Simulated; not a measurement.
# Ca2Sb2Cu2, PBE: a self-consistent calculation at fixed positions

Program: an electronic-structure code (development build), plane waves with its own PAW datasets. The cell matches entry 1540131 of the Crystallography Open Database, at 1.028 times its volume per atom.

## Input

Lengths are in Å, energies in eV and positions fractional. Keys for the starting density, mixing and convergence are left out.

```yaml
crystal:
  lattice:
    - [4.491604, 0.0, 0.0]
    - [-2.245802, 3.889844, 0.0]
    - [0.0, 0.0, 8.220311]
  atoms:
    - { symbol: Ca, position: [0.0, 0.0, 0.0] }
    - { symbol: Ca, position: [0.0, 0.0, 0.5] }
    - { symbol: Sb, position: [0.3333, 0.6667, 0.75] }
    - { symbol: Sb, position: [0.6666, 0.3333, 0.25] }
    - { symbol: Cu, position: [0.3333, 0.6667, 0.25] }
    - { symbol: Cu, position: [0.6666, 0.3333, 0.75] }
kpoints:
  mp_grid: { grid: [5, 5, 3], shift: [0.0, 0.0, 0.5] }
magnetization:
  spin_polarized: false
scf:
  occupations: { method: fermi_dirac }
  lower_state_search: "off"
hamiltonian:
  pseudopotentials: { kind: paw }
  xc: pbe
basis:
  ecutwfc: 420
```

## Result

- Free energy: -29857.0695 eV per cell, -4976.1783 eV per atom (its zero depends on the PAW datasets)
- Energy extrapolated to zero smearing: -29857.0528 eV per cell
- Valence electrons: 88
- k-points at the start of the run: 18
- Spin: not polarised

Electrons near each atom are the smooth valence density's integral over a sphere (radii in Å: Ca 1.40, Sb 1.40, Cu 1.40). The spheres may overlap, only waves up to 11 Å⁻¹ are summed, and the values aren't ionic charges.

| Atom | Electrons |
|---|---|
| Ca 1 | 8.41 |
| Ca 2 | 8.41 |
| Sb 3 | 13.27 |
| Sb 4 | 13.27 |
| Cu 5 | 18.53 |
| Cu 6 | 18.53 |

Long-wave Fourier components of the smooth valence density, as its integral over the cell times exp(-iG·r), in electrons:

| h k l | d, Å | Re | Im |
|---|---|---|---|
| 0 0 2 | 4.110 | -40.9 | 0.00 |
| 0 1 0 | 3.890 | -13.4 | 0.00 |
| 1 0 0 | 3.890 | -13.4 | -0.01 |
| 1 -1 0 | 3.890 | -13.4 | -0.01 |
| 0 1 1 | 3.516 | 9.48 | 0.00 |
| 0 1 -1 | 3.516 | -9.48 | 0.00 |
| 1 0 1 | 3.516 | -9.48 | 0.00 |
| 1 0 -1 | 3.516 | 9.48 | 0.00 |
| 1 -1 1 | 3.516 | 9.48 | 0.00 |
| 1 -1 -1 | 3.516 | -9.48 | 0.00 |
| 0 1 2 | 2.825 | 33.2 | 0.00 |
| 0 1 -2 | 2.825 | 33.2 | 0.00 |
| 1 0 2 | 2.825 | 33.2 | 0.01 |
| 1 0 -2 | 2.825 | 33.2 | 0.01 |

This state isn't known to be the ground state.
